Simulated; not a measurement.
# H2Si2Tb2, a composed functional: a self-consistent calculation at fixed positions

Program: an electronic-structure code (development build), plane waves with its own PAW datasets. The cell is a known structure type with other elements put in, at an estimated volume. It was generated, and needn't be a real material.

## Input

Lengths are in Å, energies in eV and positions fractional. Keys for the starting density, mixing and convergence are left out.

```yaml
crystal:
  lattice:
    - [3.792108, 0.0, 0.0]
    - [0.0, 3.792108, 0.0]
    - [0.0, 0.0, 7.137153]
  atoms:
    - { symbol: H, position: [0.75, 0.25, 0.0] }
    - { symbol: H, position: [0.25, 0.75, 0.0] }
    - { symbol: Si, position: [0.25, 0.25, 0.2324] }
    - { symbol: Si, position: [0.75, 0.75, 0.7676] }
    - { symbol: Tb, position: [0.25, 0.25, 0.6519] }
    - { symbol: Tb, position: [0.75, 0.75, 0.3481] }
kpoints:
  mp_grid: { grid: [5, 5, 3], shift: [0.5, 0.5, 0.0] }
magnetization:
  spin_polarized: false
scf:
  occupations: { method: fermi_dirac }
  lower_state_search: "off"
hamiltonian:
  pseudopotentials: { kind: paw }
  xc: { exchange: rpw86, correlation: none }
basis:
  ecutwfc: 420
```

## Result

- Free energy: -21095.9484 eV per cell, -3515.9914 eV per atom (its zero depends on the PAW datasets)
- Energy extrapolated to zero smearing: -21095.5254 eV per cell
- Valence electrons: 48
- k-points at the start of the run: 12
- Spin: not polarised

Electrons near each atom are the smooth valence density's integral over a sphere (radii in Å: H 0.66, Si 1.40, Tb 1.40). The spheres may overlap, only waves up to 11 Å⁻¹ are summed, and the values aren't ionic charges.

| Atom | Electrons |
|---|---|
| H 1 | 0.53 |
| H 2 | 0.53 |
| Si 3 | 3.27 |
| Si 4 | 3.27 |
| Tb 5 | 17.01 |
| Tb 6 | 17.01 |

Long-wave Fourier components of the smooth valence density, as its integral over the cell times exp(-iG·r), in electrons:

| h k l | d, Å | Re | Im |
|---|---|---|---|
| 0 0 1 | 7.137 | -17.2 | 0.00 |
| 0 0 2 | 3.569 | -10.5 | 0.00 |
| 0 1 1 | 3.349 | 17.5 | 0.00 |
| 0 1 -1 | 3.349 | -17.5 | 0.00 |
| 1 0 1 | 3.349 | 17.5 | 0.00 |
| 1 0 -1 | 3.349 | -17.5 | 0.00 |
| 1 1 0 | 2.681 | -21.2 | 0.00 |
| 1 -1 0 | 2.681 | 21.2 | 0.00 |
| 0 1 2 | 2.599 | -19.6 | 0.00 |
| 0 1 -2 | 2.599 | 19.6 | 0.00 |
| 1 0 2 | 2.599 | -19.6 | 0.00 |
| 1 0 -2 | 2.599 | 19.6 | 0.00 |
| 1 1 1 | 2.510 | 12.7 | 0.00 |
| 1 1 -1 | 2.510 | 12.7 | 0.00 |

A later search on this cell and these settings reached a lower state, so the state above isn't the ground state.
